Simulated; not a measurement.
# B6Ce3C3, r2SCAN +U: a self-consistent calculation at fixed positions

Program: an electronic-structure code (development build), plane waves with its own PAW datasets. The cell is a slab in vacuum. It was generated, and needn't be a real material.

## Input

Lengths are in Å, energies in eV and positions fractional. Keys for the starting density, mixing and convergence are left out.

```yaml
crystal:
  lattice:
    - [5.387766, 0.0, 0.0]
    - [0.010247, 7.034677, 0.0]
    - [0.0, 0.0, 20.54646052]
  atoms:
    - { symbol: B, position: [0.646661, 0.811175, 0.52808359] }
    - { symbol: B, position: [0.221068, 0.791449, 0.418957] }
    - { symbol: B, position: [0.407493, 0.402999, 0.47065293] }
    - { symbol: B, position: [0.214724, 0.529904, 0.41369656] }
    - { symbol: B, position: [0.650996, 0.543789, 0.52197432] }
    - { symbol: B, position: [0.431855, 0.938845, 0.47014342] }
    - { symbol: Ce, position: [0.901404, 0.156086, 0.46950111] }
    - { symbol: C, position: [0.823182, 0.929966, 0.56984133] }
    - { symbol: C, position: [0.830284, 0.4151, 0.5685952] }
    - { symbol: C, position: [0.457148, 0.165874, 0.46583696] }
    - { symbol: Ce, position: [0.473347, 0.176524, 0.58630344] }
    - { symbol: Ce, position: [0.171838, 0.659042, 0.54408605] }
kpoints:
  mp_grid: { grid: [4, 3, 1], shift: [0.0, 0.5, 0.0] }
magnetization:
  spin_polarized: false
scf:
  occupations: { method: fermi_dirac }
hamiltonian:
  pseudopotentials: { kind: paw }
  xc: r2scan
  hubbard:
    projectors: all-electron-ortho-atomic
    sites: [{ species: Ce, l: f, u_eff: 6.23 }]
efield:
  axis: 3
  dipole_correction: true
basis:
  ecutwfc: 500
```

## Result

- Free energy: -21449.2150 eV per cell, -1787.4346 eV per atom (its zero depends on the PAW datasets)
- Energy extrapolated to zero smearing: -21449.0514 eV per cell
- Valence electrons: 66
- k-points at the start of the run: 7
- Spin: not polarised

Electrons near each atom are the smooth valence density's integral over a sphere (radii in Å: B 1.15, Ce 1.40, C 1.06). The spheres may overlap, only waves up to 11 Å⁻¹ are summed, and the values aren't ionic charges.

| Atom | Electrons |
|---|---|
| B 1 | 3.17 |
| B 2 | 2.50 |
| B 3 | 2.93 |
| B 4 | 2.52 |
| B 5 | 2.94 |
| B 6 | 3.01 |
| Ce 7 | 9.22 |
| C 8 | 3.74 |
| C 9 | 3.65 |
| C 10 | 3.93 |
| Ce 11 | 9.34 |
| Ce 12 | 9.24 |

Eigenvalues of the Hubbard occupation matrices (for one spin):

- Ce 7 4f: 0.00 0.01 0.01 0.01 0.01 0.01 0.39
- Ce 11 4f: 0.00 0.01 0.01 0.01 0.01 0.01 0.43
- Ce 12 4f: 0.00 0.01 0.01 0.01 0.02 0.02 0.34

Long-wave Fourier components of the smooth valence density, as the integral over the cell of the density times exp(-iG·r), in electrons:

| h k l | d, Å | Re | Im |
|---|---|---|---|
| 0 0 1 | 20.547 | -60.6 | 6.27 |
| 0 0 2 | 10.273 | 46.4 | -10.4 |
| 0 1 0 | 7.035 | 3.23 | -6.25 |
| 0 0 3 | 6.849 | -28.0 | 11.1 |
| 0 1 1 | 6.655 | -1.88 | 5.78 |
| 0 1 -1 | 6.655 | -3.97 | 5.21 |
| 0 1 2 | 5.804 | 1.43 | -3.34 |
| 0 1 -2 | 5.804 | 2.83 | -3.73 |
| 1 0 0 | 5.388 | -3.50 | -1.52 |
| 1 0 1 | 5.212 | 0.09 | -1.12 |
| 1 0 -1 | 5.212 | 5.64 | 3.30 |
| 0 0 4 | 5.137 | 11.0 | -8.71 |
| 0 1 3 | 4.907 | -2.72 | -0.53 |
| 0 1 -3 | 4.907 | 0.47 | 2.91 |

This state isn't known to be the ground state. Spin polarisation was switched off, and a magnetic state may lie much lower.
